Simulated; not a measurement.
# Mo10B4Si2, a composed functional: a self-consistent calculation at fixed positions

Program: an electronic-structure code (development build), plane waves with its own PAW datasets. The cell matches entry 1510767 of the Crystallography Open Database, at 1.009 times its volume per atom.

## Input

Lengths are in Å, energies in eV and positions fractional. Keys for the starting density, mixing and convergence are left out.

```yaml
crystal:
  lattice:
    - [0.0, 6.027224, 0.0]
    - [6.027224, 0.0, 0.0]
    - [3.013612, 3.013612, -5.540333]
  atoms:
    - { symbol: Mo, position: [0.8041, 0.3041, 0.7224] }
    - { symbol: Mo, position: [0.3041, 0.4735, 0.7224] }
    - { symbol: Mo, position: [0.4735, 0.9735, 0.7224] }
    - { symbol: Mo, position: [0.9735, 0.8041, 0.7224] }
    - { symbol: Mo, position: [0.6959, 0.5265, 0.2776] }
    - { symbol: Mo, position: [0.1959, 0.6959, 0.2776] }
    - { symbol: Mo, position: [0.0265, 0.1959, 0.2776] }
    - { symbol: Mo, position: [0.5265, 0.0265, 0.2776] }
    - { symbol: Mo, position: [0.0, 0.0, 0.0] }
    - { symbol: Mo, position: [0.5, 0.5, 0.0] }
    - { symbol: B, position: [0.875, 0.375, 0.0] }
    - { symbol: B, position: [0.375, 0.125, 0.0] }
    - { symbol: B, position: [0.125, 0.625, 0.0] }
    - { symbol: B, position: [0.625, 0.875, 0.0] }
    - { symbol: Si, position: [0.25, 0.25, 0.5] }
    - { symbol: Si, position: [0.75, 0.75, 0.5] }
kpoints:
  mp_grid: { grid: [4, 4, 3], shift: [0.5, 0.5, 0.0] }
magnetization:
  spin_polarized: false
scf:
  occupations: { method: fermi_dirac }
  lower_state_search: "off"
hamiltonian:
  pseudopotentials: { kind: paw }
  xc: { exchange: { pbe: 0.31, slater: 0.69 }, correlation: lda }
basis:
  ecutwfc: 420
```

## Result

- Free energy: -50783.9356 eV per cell, -3173.9960 eV per atom (its zero depends on the PAW datasets)
- Energy extrapolated to zero smearing: -50783.7852 eV per cell
- Valence electrons: 160
- k-points at the start of the run: 16
- Spin: not polarised

Electrons near each atom are the smooth valence density's integral over a sphere (radii in Å: Mo 1.40, B 1.15, Si 1.40). The spheres may overlap, only waves up to 11 Å⁻¹ are summed, and the values aren't ionic charges.

| Atom | Electrons |
|---|---|
| Mo 1 | 12.92 |
| Mo 2 | 12.92 |
| Mo 3 | 12.92 |
| Mo 4 | 12.92 |
| Mo 5 | 12.92 |
| Mo 6 | 12.92 |
| Mo 7 | 12.92 |
| Mo 8 | 12.92 |
| Mo 9 | 13.15 |
| Mo 10 | 13.15 |
| B 11 | 3.13 |
| B 12 | 3.13 |
| B 13 | 3.13 |
| B 14 | 3.13 |
| Si 15 | 4.13 |
| Si 16 | 4.13 |

Long-wave Fourier components of the smooth valence density, as its integral over the cell times exp(-iG·r), in electrons:

| h k l | d, Å | Re | Im |
|---|---|---|---|
| 0 0 1 | 5.540 | 11.1 | 0.00 |
| 1 1 1 | 4.262 | -0.39 | 0.00 |
| 1 -1 0 | 4.262 | -0.39 | 0.00 |
| 1 1 0 | 3.378 | 14.2 | 0.00 |
| 1 1 2 | 3.378 | 14.2 | 0.00 |
| 1 -1 1 | 3.378 | 14.2 | 0.00 |
| 1 -1 -1 | 3.378 | 14.2 | 0.00 |
| 0 2 1 | 3.014 | -12.3 | 0.00 |
| 2 0 1 | 3.014 | -12.3 | 0.00 |
| 0 0 2 | 2.770 | -32.3 | 0.00 |
| 0 2 0 | 2.647 | 16.3 | 0.00 |
| 0 2 2 | 2.647 | 16.3 | 0.00 |
| 2 0 0 | 2.647 | 16.3 | 0.00 |
| 2 0 2 | 2.647 | 16.3 | 0.00 |

This state isn't known to be the ground state.
